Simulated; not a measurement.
# SrTl, r2SCAN: a self-consistent calculation at fixed positions

Program: an electronic-structure code (development build), plane waves with its own PAW datasets. The cell is strained, with displaced atoms. It was generated, and needn't be a real material.

## Input

Lengths are in Å, energies in eV and positions fractional. Keys for the starting density, mixing and convergence are left out.

```yaml
crystal:
  lattice:
    - [4.105866, -0.011902, 0.127056]
    - [-0.011902, 3.985116, -0.074159]
    - [0.127056, -0.074159, 3.96995]
  atoms:
    - { symbol: Sr, position: [0.03278, 0.964178, 0.97065] }
    - { symbol: Tl, position: [0.557304, 0.533855, 0.506844] }
kpoints:
  mp_grid: { grid: [5, 5, 5], shift: [0.5, 0.5, 0.0] }
magnetization:
  spin_polarized: false
scf:
  occupations: { method: gaussian, width: 0.0364 }
  lower_state_search: "off"
hamiltonian:
  pseudopotentials: { kind: paw }
  xc: r2scan
basis:
  ecutwfc: 500
```

## Result

- Free energy: -15014.6001 eV per cell, -7507.3001 eV per atom (its zero depends on the PAW datasets)
- Energy extrapolated to zero smearing: -15014.5999 eV per cell
- Valence electrons: 23
- k-points at the start of the run: 63
- Spin: not polarised

Electrons near each atom are the smooth valence density's integral over a sphere (radii in Å: Sr 1.40, Tl 1.40). The spheres may overlap, only waves up to 11 Å⁻¹ are summed, and the values aren't ionic charges.

| Atom | Electrons |
|---|---|
| Sr 1 | 8.04 |
| Tl 2 | 11.36 |

Long-wave Fourier components of the smooth valence density, as its integral over the cell times exp(-iG·r), in electrons:

| h k l | d, Å | Re | Im |
|---|---|---|---|
| 1 0 0 | 4.100 | -2.45 | 1.94 |
| 0 1 0 | 3.983 | -2.82 | 3.25 |
| 0 0 1 | 3.962 | -3.01 | 1.50 |
| 1 0 1 | 2.943 | 10.7 | -2.76 |
| 1 -1 0 | 2.863 | 10.4 | -2.75 |
| 0 1 -1 | 2.862 | 10.8 | -0.94 |
| 1 1 0 | 2.851 | 9.74 | -3.44 |
| 1 0 -1 | 2.764 | 9.76 | -3.51 |
| 0 1 1 | 2.758 | 9.84 | 0.05 |
| 1 -1 1 | 2.402 | -1.66 | 0.11 |
| 1 1 1 | 2.333 | -0.74 | 3.51 |
| 1 1 -1 | 2.296 | -0.94 | 1.88 |
| 1 -1 -1 | 2.247 | -2.05 | -1.31 |
| 2 0 0 | 2.050 | 5.24 | -3.61 |

This state isn't known to be the ground state.
